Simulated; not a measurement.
# Ta2Sb2, ωPBEh: a self-consistent calculation at fixed positions

Program: an electronic-structure code (development build), plane waves with its own PAW datasets. The cell is a known structure type with other elements put in, then strained and with its atoms displaced. It was generated, and needn't be a real material.

## Input

Lengths are in Å, energies in eV and positions fractional. Keys for the starting density, mixing and convergence are left out.

```yaml
crystal:
  lattice:
    - [8.9e-05, 3.715964, 0.035917]
    - [3.601473, 8.9e-05, -0.074242]
    - [1.92775, 1.7966, -6.35179]
  atoms:
    - { symbol: Ta, position: [0.983315, 0.005408, 0.005827] }
    - { symbol: Ta, position: [0.750158, 0.263506, 0.498969] }
    - { symbol: Sb, position: [0.514917, 0.484665, 0.002319] }
    - { symbol: Sb, position: [0.262609, 0.735354, 0.498775] }
kpoints:
  mp_grid: { grid: [3, 3, 2], shift: [0, 0, 0] }
magnetization:
  spin_polarized: false
scf:
  occupations: { method: fermi_dirac, width: 0.0501 }
hamiltonian:
  pseudopotentials: { kind: paw }
  xc: wpbeh
basis:
  ecutwfc: 420
```

## Result

The hybrid ran on the mesh above. Its free energy and density were then corrected to a 5×5×3 mesh, by adding the change that a PBE run showed between the two meshes.

- Free energy: -32812.9866 eV per cell, -8203.2466 eV per atom (its zero depends on the PAW datasets)
- Valence electrons: 56
- k-points at the start of the run: 10
- Spin: not polarised

Electrons near each atom are the smooth valence density's integral over a sphere (radii in Å: Ta 1.40, Sb 1.40). The spheres may overlap, only waves up to 11 Å⁻¹ are summed, and the values aren't ionic charges.

| Atom | Electrons |
|---|---|
| Ta 1 | 11.34 |
| Ta 2 | 11.33 |
| Sb 3 | 13.57 |
| Sb 4 | 13.56 |

Long-wave Fourier components of the smooth valence density, as its integral over the cell times exp(-iG·r), in electrons:

| h k l | d, Å | Re | Im |
|---|---|---|---|
| 0 0 1 | 6.328 | -0.01 | -0.76 |
| 1 0 0 | 3.584 | -3.01 | -0.38 |
| 1 0 1 | 3.546 | -1.42 | 3.85 |
| 0 1 1 | 3.500 | -0.61 | -3.59 |
| 0 1 0 | 3.425 | -3.80 | 1.05 |
| 0 0 2 | 3.164 | 32.3 | -0.54 |
| 1 0 -1 | 2.815 | -1.74 | 3.93 |
| 0 1 2 | 2.795 | -3.79 | 1.16 |
| 1 0 2 | 2.762 | -2.99 | -1.17 |
| 0 1 -1 | 2.685 | -1.19 | -3.37 |
| 1 1 1 | 2.586 | 0.02 | 0.37 |
| 1 -1 0 | 2.584 | -0.07 | 0.15 |
| 1 -1 -1 | 2.429 | 23.9 | -1.31 |
| 1 1 2 | 2.407 | 23.9 | -0.34 |

This state isn't known to be the ground state.
